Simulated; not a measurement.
# Ge3LaCo, PBE with spin-orbit coupling: a self-consistent calculation at fixed positions

Program: an electronic-structure code (development build), plane waves with its own PAW datasets. The cell matches entry 1527923 of the Crystallography Open Database, at 1.023 times its volume per atom.

## Input

Lengths are in Å, energies in eV and positions fractional. Keys for the starting density, mixing and convergence are left out.

```yaml
crystal:
  lattice:
    - [0.0, 4.382253, 0.0]
    - [4.382253, 0.0, 0.0]
    - [2.191126, 2.191126, -4.970875]
  atoms:
    - { symbol: Ge, position: [0.7702, 0.7702, 0.4596] }
    - { symbol: La, position: [0.3361, 0.3361, 0.3278] }
    - { symbol: Ge, position: [0.6008, 0.1008, 0.7984] }
    - { symbol: Ge, position: [0.1008, 0.6008, 0.7984] }
    - { symbol: Co, position: [0.0, 0.0, 0.0] }
kpoints:
  mp_grid: { grid: [5, 5, 4], shift: [0.5, 0.5, 0.5] }
magnetization:
  noncollinear: true
  spin_orbit: true
scf:
  occupations: { method: fermi_dirac }
hamiltonian:
  pseudopotentials: { kind: paw_fr }
  xc: pbe
basis:
  ecutwfc: 420
```

## Result

- Free energy: -24270.1218 eV per cell, -4854.0244 eV per atom (its zero depends on the PAW datasets)
- Energy extrapolated to zero smearing: -24270.0867 eV per cell
- Valence electrons: 70
- k-points at the start of the run: 30
- Spin: spinor wavefunctions, with every site's spin moment under 0.01 μB

Electrons near each atom are the smooth valence density's integral over a sphere (radii in Å: Ge 1.40, La 1.40, Co 1.39). The spheres may overlap, only waves up to 11 Å⁻¹ are summed, and the values aren't ionic charges.

| Atom | Electrons |
|---|---|
| Ge 1 | 13.05 |
| La 2 | 8.31 |
| Ge 3 | 12.98 |
| Ge 4 | 12.98 |
| Co 5 | 16.92 |

Long-wave Fourier components of the smooth valence density, as its integral over the cell times exp(-iG·r), in electrons:

| h k l | d, Å | Re | Im |
|---|---|---|---|
| 0 0 1 | 4.971 | 7.26 | 13.4 |
| 0 1 0 | 4.010 | 12.7 | 5.92 |
| 1 0 0 | 4.010 | 12.7 | 5.92 |
| 0 1 1 | 4.010 | 12.7 | -5.92 |
| 1 0 1 | 4.010 | 12.7 | -5.92 |
| 1 1 1 | 3.099 | 7.18 | 0.00 |
| 1 -1 0 | 3.099 | 7.17 | 0.00 |
| 0 1 -1 | 2.643 | 11.5 | -8.47 |
| 1 0 -1 | 2.643 | 11.5 | -8.47 |
| 0 1 2 | 2.643 | 11.5 | 8.47 |
| 1 0 2 | 2.643 | 11.5 | 8.47 |
| 1 1 0 | 2.630 | -3.70 | 21.9 |
| 1 -1 1 | 2.630 | -3.70 | -21.9 |
| 1 -1 -1 | 2.630 | -3.70 | 21.9 |

This state isn't known to be the ground state.
